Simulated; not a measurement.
# Co3SmSi2, PBE: a self-consistent calculation at fixed positions

Program: an electronic-structure code (development build), plane waves with its own PAW datasets. The cell is disordered. It was generated, and needn't be a real material.

## Input

Lengths are in Å, energies in eV and positions fractional. Keys for the starting density, mixing and convergence are left out.

```yaml
crystal:
  lattice:
    - [4.379242, 0.004284, -0.138506]
    - [0.289544, 4.53759, -0.78731]
    - [0.345501, 0.207636, 4.320557]
  atoms:
    - { symbol: Co, position: [0.734681, 0.757417, 0.950586] }
    - { symbol: Co, position: [0.015263, 0.093764, 0.723874] }
    - { symbol: Co, position: [0.45458, 0.350118, 0.847738] }
    - { symbol: Sm, position: [0.100163, 0.547968, 0.384105] }
    - { symbol: Si, position: [0.520712, 0.9225, 0.539667] }
    - { symbol: Si, position: [0.290671, 0.00654, 0.128611] }
kpoints:
  mp_grid: { grid: [4, 4, 4], shift: [0.5, 0.5, 0.0] }
magnetization:
  spin_polarized: false
scf:
  occupations: { method: fermi_dirac }
  lower_state_search: "off"
hamiltonian:
  pseudopotentials: { kind: paw }
  xc: pbe
basis:
  ecutwfc: 420
```

## Result

- Free energy: -24889.4564 eV per cell, -4148.2427 eV per atom (its zero depends on the PAW datasets)
- Energy extrapolated to zero smearing: -24889.0861 eV per cell
- Valence electrons: 75
- k-points at the start of the run: 32
- Spin: not polarised

Electrons near each atom are the smooth valence density's integral over a sphere (radii in Å: Co 1.39, Sm 1.40, Si 1.40). The spheres may overlap, only waves up to 11 Å⁻¹ are summed, and the values aren't ionic charges.

| Atom | Electrons |
|---|---|
| Co 1 | 17.02 |
| Co 2 | 17.10 |
| Co 3 | 17.00 |
| Sm 4 | 14.05 |
| Si 5 | 4.06 |
| Si 6 | 4.11 |

Long-wave Fourier components of the smooth valence density, as its integral over the cell times exp(-iG·r), in electrons:

| h k l | d, Å | Re | Im |
|---|---|---|---|
| 0 1 0 | 4.569 | -2.65 | -0.88 |
| 1 0 0 | 4.364 | 5.71 | 0.29 |
| 0 0 1 | 4.302 | 10.7 | 22.0 |
| 0 1 -1 | 3.342 | -12.8 | -5.28 |
| 1 1 0 | 3.282 | -5.83 | 9.21 |
| 1 0 1 | 3.155 | -19.2 | 10.6 |
| 1 -1 0 | 3.043 | 24.4 | 2.42 |
| 1 0 -1 | 2.980 | -10.6 | 15.6 |
| 0 1 1 | 2.958 | 13.4 | 14.1 |
| 1 1 -1 | 2.667 | -8.68 | -9.33 |
| 1 -1 1 | 2.639 | 21.4 | 20.1 |
| 1 1 1 | 2.555 | -4.57 | 13.5 |
| 1 -1 -1 | 2.354 | 17.5 | -29.0 |
| 0 2 0 | 2.285 | -4.30 | -1.99 |

This state isn't known to be the ground state.
